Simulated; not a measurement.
# CaGeO3, PBE: a self-consistent calculation at fixed positions

Program: an electronic-structure code (development build), plane waves with its own PAW datasets. The cell is a known structure type with other elements put in, then strained and with its atoms displaced. It was generated, and needn't be a real material.

## Input

Lengths are in Å, energies in eV and positions fractional. Keys for the starting density, mixing and convergence are left out.

```yaml
crystal:
  lattice:
    - [3.62825, 0.076098, -0.014985]
    - [0.076098, 3.671845, -0.007893]
    - [-0.014985, -0.007893, 3.794155]
  atoms:
    - { symbol: Ca, position: [0.003309, 0.998422, 0.023693] }
    - { symbol: Ge, position: [0.494007, 0.49447, 0.537189] }
    - { symbol: O, position: [0.982973, 0.473962, 0.448692] }
    - { symbol: O, position: [0.476025, 0.998667, 0.486657] }
    - { symbol: O, position: [0.502459, 0.492096, 0.03908] }
kpoints:
  mp_grid: { grid: [5, 5, 5], shift: [0.0, 0.0, 0.5] }
magnetization:
  spin_polarized: false
scf:
  occupations: { method: fermi_dirac }
  lower_state_search: "off"
hamiltonian:
  pseudopotentials: { kind: paw }
  xc: pbe
basis:
  ecutwfc: 420
```

## Result

- Free energy: -7816.7746 eV per cell, -1563.3549 eV per atom (its zero depends on the PAW datasets)
- Energy extrapolated to zero smearing: -7816.7746 eV per cell
- Valence electrons: 42
- k-points at the start of the run: 63
- Spin: not polarised

Electrons near each atom are the smooth valence density's integral over a sphere (radii in Å: Ca 1.40, Ge 1.40, O 0.95). The spheres may overlap, only waves up to 11 Å⁻¹ are summed, and the values aren't ionic charges.

| Atom | Electrons |
|---|---|
| Ca 1 | 8.58 |
| Ge 2 | 14.89 |
| O 3 | 5.84 |
| O 4 | 5.84 |
| O 5 | 5.80 |

Long-wave Fourier components of the smooth valence density, as the integral over the cell of the density times exp(-iG·r), in electrons:

| h k l | d, Å | Re | Im |
|---|---|---|---|
| 0 0 1 | 3.794 | -8.65 | -1.83 |
| 0 1 0 | 3.669 | -8.84 | -1.33 |
| 1 0 0 | 3.626 | -8.87 | -0.67 |
| 0 1 -1 | 2.643 | 9.43 | 1.62 |
| 1 1 0 | 2.635 | 9.83 | -1.06 |
| 0 1 1 | 2.632 | 9.05 | -0.12 |
| 1 0 -1 | 2.632 | 9.47 | 3.26 |
| 1 0 1 | 2.611 | 9.76 | -2.30 |
| 1 -1 0 | 2.527 | 9.41 | -0.72 |
| 1 1 -1 | 2.173 | 6.66 | -0.79 |
| 1 1 1 | 2.155 | 5.68 | 2.64 |
| 1 -1 -1 | 2.106 | 5.96 | -1.79 |
| 1 -1 1 | 2.100 | 5.82 | 1.67 |
| 0 0 2 | 1.897 | 17.0 | -3.33 |

This state isn't known to be the ground state.
